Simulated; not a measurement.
# AgCu2Si4K2, PBE: a self-consistent calculation at fixed positions

Program: an electronic-structure code (development build), plane waves with its own PAW datasets. The cell is a known structure type with other elements put in, then strained and with its atoms displaced. It was generated, and needn't be a real material.

## Input

Lengths are in Å, energies in eV and positions fractional. Keys for the starting density, mixing and convergence are left out.

```yaml
crystal:
  lattice:
    - [0.128368, 3.954091, 0.001399]
    - [7.167037, -1.74553, -0.065071]
    - [2.633854, 0.079836, -6.608274]
  atoms:
    - { symbol: Ag, position: [0.976399, 0.017674, 0.011781] }
    - { symbol: Cu, position: [0.298682, 0.626227, 0.006419] }
    - { symbol: Cu, position: [0.709817, 0.375857, 0.021115] }
    - { symbol: Si, position: [0.509992, 0.968972, 0.734578] }
    - { symbol: Si, position: [0.463496, 0.029878, 0.262629] }
    - { symbol: K, position: [0.127462, 0.264157, 0.443211] }
    - { symbol: K, position: [0.871317, 0.712752, 0.547009] }
    - { symbol: Si, position: [0.194041, 0.421263, 0.802197] }
    - { symbol: Si, position: [0.75658, 0.587438, 0.180385] }
kpoints:
  mp_grid: { grid: [5, 3, 3], shift: [0.0, 0.0, 0.5] }
magnetization:
  spin_polarized: false
scf:
  occupations: { method: fermi_dirac }
  lower_state_search: "off"
hamiltonian:
  pseudopotentials: { kind: paw }
  xc: pbe
basis:
  ecutwfc: 420
```

## Result

- Free energy: -26454.9932 eV per cell, -2939.4437 eV per atom (its zero depends on the PAW datasets)
- Energy extrapolated to zero smearing: -26454.9127 eV per cell
- Valence electrons: 91
- k-points at the start of the run: 23
- Spin: not polarised

Electrons near each atom are the smooth valence density's integral over a sphere (radii in Å: Ag 1.40, Cu 1.40, Si 1.40, K 1.40). The spheres may overlap, only waves up to 11 Å⁻¹ are summed, and the values aren't ionic charges.

| Atom | Electrons |
|---|---|
| Ag 1 | 18.02 |
| Cu 2 | 18.80 |
| Cu 3 | 18.80 |
| Si 4 | 2.91 |
| Si 5 | 3.01 |
| K 6 | 7.97 |
| K 7 | 7.97 |
| Si 8 | 3.17 |
| Si 9 | 3.39 |

Long-wave Fourier components of the smooth valence density, as its integral over the cell times exp(-iG·r), in electrons:

| h k l | d, Å | Re | Im |
|---|---|---|---|
| 0 1 0 | 6.684 | -9.81 | -1.77 |
| 0 0 1 | 6.585 | 39.9 | -4.70 |
| 0 1 1 | 5.948 | -12.5 | -0.95 |
| 0 1 -1 | 3.996 | -3.63 | -1.78 |
| 1 0 0 | 3.850 | 11.2 | 2.24 |
| 1 -1 0 | 3.726 | 3.52 | 3.44 |
| 0 2 1 | 3.575 | 23.0 | -2.25 |
| 0 1 2 | 3.529 | -4.46 | 1.64 |
| 1 0 1 | 3.491 | -0.60 | 2.14 |
| 1 -1 -1 | 3.402 | -5.81 | 4.93 |
| 0 2 0 | 3.342 | 6.65 | -4.60 |
| 0 0 2 | 3.292 | 46.9 | -6.92 |
| 1 0 -1 | 3.178 | -2.62 | 2.31 |
| 1 -1 1 | 3.104 | -8.19 | 3.68 |

This state isn't known to be the ground state.
